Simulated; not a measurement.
# Co2Pd2, r2SCAN: a self-consistent calculation at fixed positions

Program: an electronic-structure code (development build), plane waves with its own PAW datasets. The cell is a known structure type with other elements put in, at an estimated volume. It was generated, and needn't be a real material.

## Input

Lengths are in Å, energies in eV and positions fractional. Keys for the starting density, mixing and convergence are left out.

```yaml
crystal:
  lattice:
    - [3.867946, 0.0, 0.0]
    - [0.0, 3.867946, 0.0]
    - [0.0, 0.0, 3.156622]
  atoms:
    - { symbol: Co, position: [0.0, 0.5, 0.5] }
    - { symbol: Co, position: [0.5, 0.0, 0.5] }
    - { symbol: Pd, position: [0.0, 0.0, 0.0] }
    - { symbol: Pd, position: [0.5, 0.5, 0.0] }
kpoints:
  mp_grid: { grid: [5, 5, 6], shift: [0.5, 0.5, 0.5] }
magnetization:
  spin_polarized: false
scf:
  occupations: { method: fermi_dirac }
  lower_state_search: "off"
hamiltonian:
  pseudopotentials: { kind: paw }
  xc: r2scan
basis:
  ecutwfc: 500
```

## Result

- Free energy: -24232.4739 eV per cell, -6058.1185 eV per atom (its zero depends on the PAW datasets)
- Energy extrapolated to zero smearing: -24232.3515 eV per cell
- Valence electrons: 70
- k-points at the start of the run: 18
- Spin: not polarised

Electrons near each atom are the smooth valence density's integral over a sphere (radii in Å: Co 1.39, Pd 1.40). The spheres may overlap, only waves up to 11 Å⁻¹ are summed, and the values aren't ionic charges.

| Atom | Electrons |
|---|---|
| Co 1 | 17.05 |
| Co 2 | 17.05 |
| Pd 3 | 17.71 |
| Pd 4 | 17.71 |

Long-wave Fourier components of the smooth valence density, as the integral over the cell of the density times exp(-iG·r), in electrons:

| h k l | d, Å | Re | Im |
|---|---|---|---|
| 0 0 1 | 3.157 | -1.67 | 0.00 |
| 1 1 0 | 2.735 | -2.47 | 0.00 |
| 1 -1 0 | 2.735 | -2.47 | 0.00 |
| 1 1 1 | 2.067 | 35.2 | 0.00 |
| 1 1 -1 | 2.067 | 35.2 | 0.00 |
| 1 -1 1 | 2.067 | 35.2 | 0.00 |
| 1 -1 -1 | 2.067 | 35.2 | 0.00 |
| 0 2 0 | 1.934 | 32.6 | 0.00 |
| 2 0 0 | 1.934 | 32.6 | 0.00 |
| 0 2 1 | 1.649 | -5.43 | 0.00 |
| 0 2 -1 | 1.649 | -5.43 | 0.00 |
| 2 0 1 | 1.649 | -5.43 | 0.00 |
| 2 0 -1 | 1.649 | -5.43 | 0.00 |
| 0 0 2 | 1.578 | 24.7 | 0.00 |

This state isn't known to be the ground state. Spin polarisation was switched off, and a magnetic state may lie much lower.
